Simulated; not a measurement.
# W2C2, PBE +U: a self-consistent calculation at fixed positions

Program: an electronic-structure code (development build), plane waves with its own PAW datasets. The cell matches entry 2102286 of the Crystallography Open Database, at 0.981 times its volume per atom.

## Input

Lengths are in Å, energies in eV and positions fractional. Keys for the starting density, mixing and convergence are left out.

```yaml
crystal:
  lattice:
    - [1.44137139, 2.49653197, 0.0]
    - [4.32411417, -2.49653197, 0.0]
    - [0.0, 0.0, 2.81188662]
  atoms:
    - { symbol: W, position: [0.0, 0.0, 0.0], spin: 1.0 }
    - { symbol: W, position: [0.5, 0.5, 0.0], spin: -1.0 }
    - { symbol: C, position: [0.0, 0.66667, 0.5], spin: 0.0 }
    - { symbol: C, position: [0.5, 0.16667, 0.5], spin: 0.0 }
kpoints:
  mp_grid: { grid: [6, 4, 6], shift: [0.0, 0.0, 0.5] }
magnetization:
  spin_polarized: true
scf:
  occupations: { method: cold, width: 0.0178 }
  lower_state_search: "off"
hamiltonian:
  pseudopotentials: { kind: paw }
  xc: pbe
  hubbard: { projectors: atomic, sites: [{ species: W, l: d, u_eff: 1.8 }] }
basis:
  ecutwfc: 420
```

## Result

- Free energy: -21268.1986 eV per cell, -5317.0497 eV per atom (its zero depends on the PAW datasets)
- Energy extrapolated to zero smearing: -21268.1986 eV per cell
- Valence electrons: 36
- k-points at the start of the run: 36
- Spin: collinear, with every site's spin moment under 0.01 μB

Electrons near each atom are the smooth valence density's integral over a sphere (radii in Å: W 1.40, C 1.06). The spheres may overlap, only waves up to 11 Å⁻¹ are summed, and the values aren't ionic charges.

| Atom | Electrons |
|---|---|
| W 1 | 13.12 |
| W 2 | 13.12 |
| C 3 | 4.13 |
| C 4 | 4.13 |

Long-wave Fourier components of the smooth valence density, as its integral over the cell times exp(-iG·r), in electrons:

| h k l | d, Å | Re | Im |
|---|---|---|---|
| 0 0 1 | 2.812 | 9.18 | 0.00 |
| 1 1 0 | 2.497 | 9.63 | 3.20 |
| 1 -1 0 | 2.497 | 9.63 | -3.20 |
| 0 2 0 | 2.497 | 9.63 | -3.20 |
| 1 1 1 | 1.867 | 7.69 | -1.80 |
| 1 1 -1 | 1.867 | 7.69 | -1.80 |
| 1 -1 1 | 1.867 | 7.69 | 1.80 |
| 1 -1 -1 | 1.867 | 7.69 | 1.80 |
| 0 2 1 | 1.867 | 7.69 | 1.80 |
| 0 2 -1 | 1.867 | 7.69 | 1.80 |
| 2 0 0 | 1.441 | 3.97 | 0.00 |
| 1 3 0 | 1.441 | 3.97 | 0.00 |
| 1 -3 0 | 1.441 | 3.97 | 0.00 |
| 0 0 2 | 1.406 | 3.60 | 0.00 |

This state isn't known to be the ground state.
